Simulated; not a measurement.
# Rh4Sr2B4, a composed functional: a self-consistent calculation at fixed positions

Program: an electronic-structure code (development build), plane waves with its own PAW datasets. The cell matches entry 7209441 of the Crystallography Open Database, at 1.023 times its volume per atom.

## Input

Lengths are in Å, energies in eV and positions fractional. Keys for the starting density, mixing and convergence are left out.

```yaml
crystal:
  lattice:
    - [0.0, 4.73562222, 3.01751691]
    - [5.37701461, 0.0, 3.01751691]
    - [5.37701461, 4.73562222, 0.0]
  atoms:
    - { symbol: Rh, position: [0.6301, 0.3699, 0.3699] }
    - { symbol: Rh, position: [0.3699, 0.6301, 0.6301] }
    - { symbol: Rh, position: [0.6199, 0.8801, 0.8801] }
    - { symbol: Rh, position: [0.8801, 0.6199, 0.6199] }
    - { symbol: Sr, position: [0.0, 0.0, 0.0] }
    - { symbol: Sr, position: [0.25, 0.25, 0.25] }
    - { symbol: B, position: [0.328, 0.672, 0.328] }
    - { symbol: B, position: [0.672, 0.328, 0.672] }
    - { symbol: B, position: [0.922, 0.578, 0.922] }
    - { symbol: B, position: [0.578, 0.922, 0.578] }
kpoints:
  mp_grid: { grid: [4, 4, 4], shift: [0.0, 0.0, 0.0] }
magnetization:
  spin_polarized: false
scf:
  occupations: { method: fermi_dirac }
  lower_state_search: "off"
hamiltonian:
  pseudopotentials: { kind: paw }
  xc: { exchange: slater, correlation: vwn5 }
basis:
  ecutwfc: 420
```

## Result

- Free energy: -32610.8580 eV per cell, -3261.0858 eV per atom (its zero depends on the PAW datasets)
- Energy extrapolated to zero smearing: -32610.8203 eV per cell
- Valence electrons: 100
- k-points at the start of the run: 18
- Spin: not polarised

Electrons near each atom are the smooth valence density's integral over a sphere (radii in Å: Rh 1.40, Sr 1.40, B 1.15). The spheres may overlap, only waves up to 11 Å⁻¹ are summed, and the values aren't ionic charges.

| Atom | Electrons |
|---|---|
| Rh 1 | 16.65 |
| Rh 2 | 16.65 |
| Rh 3 | 16.65 |
| Rh 4 | 16.65 |
| Sr 5 | 8.11 |
| Sr 6 | 8.11 |
| B 7 | 2.93 |
| B 8 | 2.93 |
| B 9 | 2.93 |
| B 10 | 2.93 |

Long-wave Fourier components of the smooth valence density, as its integral over the cell times exp(-iG·r), in electrons:

| h k l | d, Å | Re | Im |
|---|---|---|---|
| 0 0 1 | 4.600 | -14.1 | 14.1 |
| 0 1 0 | 4.600 | -14.1 | 14.1 |
| 1 0 0 | 4.600 | -14.1 | 14.1 |
| 1 1 1 | 4.600 | -14.1 | -14.1 |
| 1 1 2 | 3.554 | 4.08 | 0.00 |
| 1 -1 0 | 3.554 | 4.08 | 0.00 |
| 0 1 2 | 2.931 | 19.5 | 19.5 |
| 0 2 1 | 2.931 | 19.5 | 19.5 |
| 1 2 2 | 2.931 | 19.5 | -19.5 |
| 1 -1 -1 | 2.931 | 19.5 | 19.5 |
| 1 0 2 | 2.707 | -7.05 | -7.05 |
| 1 -1 1 | 2.707 | -7.05 | 7.05 |
| 2 0 1 | 2.707 | -7.05 | -7.05 |
| 2 1 2 | 2.707 | -7.05 | 7.05 |

This state isn't known to be the ground state.
